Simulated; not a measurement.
# TbSi2V2, PBE +U with spin-orbit coupling: a self-consistent calculation at fixed positions

Program: an electronic-structure code (development build), plane waves with its own PAW datasets. The cell is a known structure type with other elements put in, then strained and with its atoms displaced. It was generated, and needn't be a real material.

## Input

Lengths are in Å, energies in eV and positions fractional. Keys for the starting density, mixing and convergence are left out.

```yaml
crystal:
  lattice:
    - [-0.144338, 3.879903, -0.006894]
    - [3.76723, -0.144338, 0.02147]
    - [1.783575, 1.876732, -4.854216]
  atoms:
    - { symbol: Tb, position: [0.996128, 0.977097, 0.018337] }
    - { symbol: Si, position: [0.376973, 0.367127, 0.211408] }
    - { symbol: Si, position: [0.607765, 0.6124, 0.788449] }
    - { symbol: V, position: [0.736442, 0.239815, 0.514942] }
    - { symbol: V, position: [0.248464, 0.73246, 0.503465] }
kpoints:
  mp_grid: { grid: [5, 5, 4], shift: [0.0, 0.0, 0.0] }
magnetization:
  noncollinear: true
  spin_orbit: true
scf:
  occupations: { method: fermi_dirac }
hamiltonian:
  pseudopotentials: { kind: paw_fr }
  xc: pbe
  hubbard:
    projectors: all-electron-ortho-atomic
    sites: [{ species: V, l: d, u_eff: 4.34 }]
basis:
  ecutwfc: 420
```

## Result

- Free energy: -17038.2907 eV per cell, -3407.6581 eV per atom (its zero depends on the PAW datasets)
- Energy extrapolated to zero smearing: -17038.0638 eV per cell
- Valence electrons: 53
- k-points at the start of the run: 51
- Spin: spinor wavefunctions, with every site's spin moment under 0.01 μB

Electrons near each atom are the smooth valence density's integral over a sphere (radii in Å: Tb 1.40, Si 1.40, V 1.40). The spheres may overlap, only waves up to 11 Å⁻¹ are summed, and the values aren't ionic charges.

| Atom | Electrons |
|---|---|
| Tb 1 | 17.15 |
| Si 2 | 4.31 |
| Si 3 | 4.37 |
| V 4 | 12.72 |
| V 5 | 12.71 |

Eigenvalues of the Hubbard occupation matrices (spin and orbital together):

- V 4 3d: 0.22 0.22 0.29 0.29 0.34 0.34 0.54 0.54 0.62 0.62
- V 5 3d: 0.22 0.22 0.30 0.30 0.34 0.34 0.52 0.52 0.63 0.63

Long-wave Fourier components of the smooth valence density, as its integral over the cell times exp(-iG·r), in electrons:

| h k l | d, Å | Re | Im |
|---|---|---|---|
| 0 0 1 | 4.861 | -5.08 | -0.52 |
| 1 0 1 | 3.600 | 10.3 | -1.36 |
| 1 0 0 | 3.593 | 9.90 | 0.16 |
| 0 1 0 | 3.519 | 10.1 | 1.68 |
| 0 1 1 | 3.493 | 11.3 | 0.22 |
| 1 -1 0 | 2.805 | -2.99 | -0.71 |
| 1 1 1 | 2.601 | -3.17 | -0.43 |
| 1 0 2 | 2.489 | 10.5 | -2.01 |
| 1 0 -1 | 2.481 | 11.3 | 1.50 |
| 0 1 -1 | 2.468 | 9.80 | 2.50 |
| 0 1 2 | 2.441 | 8.55 | -0.77 |
| 1 -1 1 | 2.441 | 23.5 | -3.60 |
| 0 0 2 | 2.431 | 22.2 | -3.81 |
| 1 -1 -1 | 2.418 | 23.7 | 0.20 |

A later search on this cell and these settings reached a lower state, so the state above isn't the ground state. An open f shell has many self-consistent states, and a run often ends in a higher one.
